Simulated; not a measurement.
# BiGd, r2SCAN: a self-consistent calculation at fixed positions

Program: an electronic-structure code (development build), plane waves with its own PAW datasets. The cell is a known structure type with other elements put in, at an estimated volume. It was generated, and needn't be a real material.

## Input

Lengths are in Å, energies in eV and positions fractional. Keys for the starting density, mixing and convergence are left out.

```yaml
crystal:
  lattice:
    - [0.0, 3.196149, 3.196149]
    - [3.196149, 0.0, 3.196149]
    - [3.196149, 3.196149, 0.0]
  atoms:
    - { symbol: Bi, position: [0.0, 0.0, 0.0] }
    - { symbol: Gd, position: [0.5, 0.5, 0.5] }
kpoints:
  mp_grid: { grid: [5, 5, 5], shift: [0.0, 0.0, 0.0] }
magnetization:
  spin_polarized: false
scf:
  occupations: { method: gaussian, width: 0.1555 }
  lower_state_search: standard
hamiltonian:
  pseudopotentials: { kind: paw }
  xc: r2scan
basis:
  ecutwfc: 500
```

## Result

- Free energy: -21751.3655 eV per cell, -10875.6828 eV per atom (its zero depends on the PAW datasets)
- Energy extrapolated to zero smearing: -21751.3382 eV per cell
- Valence electrons: 33
- k-points at the start of the run: 63 (the crystal's symmetry wasn't imposed)
- Spin: not polarised

Electrons near each atom are the smooth valence density's integral over a sphere (radii in Å: Bi 1.40, Gd 1.40). The spheres may overlap, only waves up to 11 Å⁻¹ are summed, and the values aren't ionic charges.

| Atom | Electrons |
|---|---|
| Bi 1 | 13.07 |
| Gd 2 | 15.78 |

Long-wave Fourier components of the smooth valence density, as its integral over the cell times exp(-iG·r), in electrons:

| h k l | d, Å | Re | Im |
|---|---|---|---|
| 0 0 1 | 3.691 | -2.53 | 0.00 |
| 0 1 0 | 3.691 | -2.53 | 0.00 |
| 1 0 0 | 3.691 | -2.53 | 0.00 |
| 1 1 1 | 3.691 | -2.53 | 0.00 |
| 0 1 1 | 3.196 | 19.5 | 0.00 |
| 1 0 1 | 3.196 | 19.5 | 0.00 |
| 1 1 0 | 3.196 | 19.5 | 0.00 |
| 0 1 -1 | 2.260 | 13.2 | 0.00 |
| 1 0 -1 | 2.260 | 13.2 | 0.00 |
| 1 1 2 | 2.260 | 13.2 | 0.00 |
| 1 -1 0 | 2.260 | 13.2 | 0.00 |
| 1 2 1 | 2.260 | 13.2 | 0.00 |
| 2 1 1 | 2.260 | 13.2 | 0.00 |
| 0 1 2 | 1.927 | -2.32 | 0.00 |

This state isn't known to be the ground state.
